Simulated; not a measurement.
# Cl4N4Rh8, PBE: a self-consistent calculation at fixed positions

Program: an electronic-structure code (development build), plane waves with its own PAW datasets. The cell is disordered. It was generated, and needn't be a real material.

## Input

Lengths are in Å, energies in eV and positions fractional. Keys for the starting density, mixing and convergence are left out.

```yaml
crystal:
  lattice:
    - [6.827306, 0.62194, 0.308602]
    - [0.167022, 6.837708, 1.08458]
    - [-0.855398, -0.126625, 6.226258]
  atoms:
    - { symbol: Cl, position: [0.172053, 0.922575, 0.088695] }
    - { symbol: Cl, position: [0.435228, 0.880983, 0.384696] }
    - { symbol: "N", position: [0.743428, 0.793211, 0.544951] }
    - { symbol: "N", position: [0.129781, 0.650804, 0.277999] }
    - { symbol: "N", position: [0.990718, 0.70111, 0.753104] }
    - { symbol: "N", position: [0.179663, 0.775361, 0.537166] }
    - { symbol: Cl, position: [0.832389, 0.461229, 0.440136] }
    - { symbol: Cl, position: [0.495642, 0.565617, 0.247813] }
    - { symbol: Rh, position: [0.026507, 0.059928, 0.683271] }
    - { symbol: Rh, position: [0.239701, 0.390711, 0.566976] }
    - { symbol: Rh, position: [0.580177, 0.185497, 0.163425] }
    - { symbol: Rh, position: [0.789075, 0.790281, 0.143561] }
    - { symbol: Rh, position: [0.771127, 0.448892, 0.860429] }
    - { symbol: Rh, position: [0.599878, 0.115492, 0.643319] }
    - { symbol: Rh, position: [0.436386, 0.767409, 0.84217] }
    - { symbol: Rh, position: [0.194851, 0.42693, 0.018511] }
kpoints:
  mp_grid: { grid: [3, 3, 3], shift: [0.5, 0.5, 0.5] }
magnetization:
  spin_polarized: false
scf:
  occupations: { method: fermi_dirac }
  lower_state_search: "off"
hamiltonian:
  pseudopotentials: { kind: paw }
  xc: pbe
basis:
  ecutwfc: 420
```

## Result

- Free energy: -57048.2173 eV per cell, -3565.5136 eV per atom (its zero depends on the PAW datasets)
- Energy extrapolated to zero smearing: -57047.7432 eV per cell
- Valence electrons: 184
- k-points at the start of the run: 14
- Spin: not polarised

Electrons near each atom are the smooth valence density's integral over a sphere (radii in Å: Cl 1.28, N 1.02, Rh 1.40). The spheres may overlap, only waves up to 11 Å⁻¹ are summed, and the values aren't ionic charges.

| Atom | Electrons |
|---|---|
| Cl 1 | 6.13 |
| Cl 2 | 6.20 |
| N 3 | 4.27 |
| N 4 | 4.37 |
| N 5 | 4.28 |
| N 6 | 4.33 |
| Cl 7 | 6.10 |
| Cl 8 | 6.17 |
| Rh 9 | 15.69 |
| Rh 10 | 15.72 |
| Rh 11 | 15.72 |
| Rh 12 | 15.71 |
| Rh 13 | 15.70 |
| Rh 14 | 15.73 |
| Rh 15 | 15.74 |
| Rh 16 | 15.71 |

Long-wave Fourier components of the smooth valence density, as its integral over the cell times exp(-iG·r), in electrons:

| h k l | d, Å | Re | Im |
|---|---|---|---|
| 0 1 0 | 6.802 | -6.60 | 3.66 |
| 1 0 0 | 6.771 | -9.16 | 3.02 |
| 0 0 1 | 6.193 | 6.55 | 16.8 |
| 1 1 0 | 5.158 | -10.2 | 15.4 |
| 0 1 1 | 4.950 | -3.72 | 12.6 |
| 1 0 -1 | 4.844 | -7.95 | -3.06 |
| 1 -1 0 | 4.505 | -8.69 | 6.94 |
| 1 0 1 | 4.338 | 0.66 | 16.0 |
| 0 1 -1 | 4.281 | -20.3 | 4.23 |
| 1 1 1 | 4.015 | 20.3 | 4.54 |
| 1 -1 -1 | 3.978 | 8.31 | 0.28 |
| 1 1 -1 | 3.914 | -22.0 | -17.6 |
| 0 2 0 | 3.401 | -2.62 | 11.6 |
| 2 0 0 | 3.385 | -13.1 | -19.7 |

This state isn't known to be the ground state.
